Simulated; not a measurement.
# Au2SrB2, PBE: a self-consistent calculation at fixed positions

Program: an electronic-structure code (development build), plane waves with its own PAW datasets. The cell is a known structure type with other elements put in, then strained and with its atoms displaced. It was generated, and needn't be a real material.

## Input

Lengths are in Å, energies in eV and positions fractional. Keys for the starting density, mixing and convergence are left out.

```yaml
crystal:
  lattice:
    - [-0.040616, 3.990836, -0.060797]
    - [3.954711, -0.040616, 0.003839]
    - [1.952594, 2.045646, -4.651075]
  atoms:
    - { symbol: Au, position: [0.774539, 0.278716, 0.504656] }
    - { symbol: Au, position: [0.249339, 0.78288, 0.477371] }
    - { symbol: Sr, position: [0.028213, 0.027277, 0.972595] }
    - { symbol: B, position: [0.374231, 0.364582, 0.276018] }
    - { symbol: B, position: [0.628997, 0.62896, 0.721247] }
kpoints:
  mp_grid: { grid: [5, 5, 4], shift: [0.5, 0.0, 0.0] }
magnetization:
  spin_polarized: false
scf:
  occupations: { method: fermi_dirac }
  lower_state_search: "off"
hamiltonian:
  pseudopotentials: { kind: paw }
  xc: pbe
basis:
  ecutwfc: 420
```

## Result

- Free energy: -30152.2318 eV per cell, -6030.4464 eV per atom (its zero depends on the PAW datasets)
- Energy extrapolated to zero smearing: -30152.1990 eV per cell
- Valence electrons: 54
- k-points at the start of the run: 51
- Spin: not polarised

Electrons near each atom are the smooth valence density's integral over a sphere (radii in Å: Au 1.40, Sr 1.40, B 1.15). The spheres may overlap, only waves up to 11 Å⁻¹ are summed, and the values aren't ionic charges.

| Atom | Electrons |
|---|---|
| Au 1 | 18.37 |
| Au 2 | 18.35 |
| Sr 3 | 8.27 |
| B 4 | 2.83 |
| B 5 | 2.80 |

Long-wave Fourier components of the smooth valence density, as its integral over the cell times exp(-iG·r), in electrons:

| h k l | d, Å | Re | Im |
|---|---|---|---|
| 0 0 1 | 4.621 | -24.2 | -0.53 |
| 1 0 1 | 3.704 | -0.79 | 0.06 |
| 0 1 0 | 3.637 | 3.62 | -1.09 |
| 0 1 1 | 3.633 | 5.51 | -0.33 |
| 1 0 0 | 3.622 | 5.26 | -1.15 |
| 1 -1 0 | 2.837 | -15.1 | -2.73 |
| 1 1 1 | 2.780 | -14.5 | 3.87 |
| 1 0 2 | 2.475 | 9.82 | 0.77 |
| 1 -1 1 | 2.443 | 21.3 | 3.83 |
| 0 1 -1 | 2.432 | 2.86 | -0.66 |
| 0 1 2 | 2.428 | 1.92 | 0.88 |
| 1 1 2 | 2.404 | 20.6 | -2.84 |
| 1 0 -1 | 2.403 | 4.62 | -1.18 |
| 1 -1 -1 | 2.394 | 21.4 | 0.59 |

This state isn't known to be the ground state.
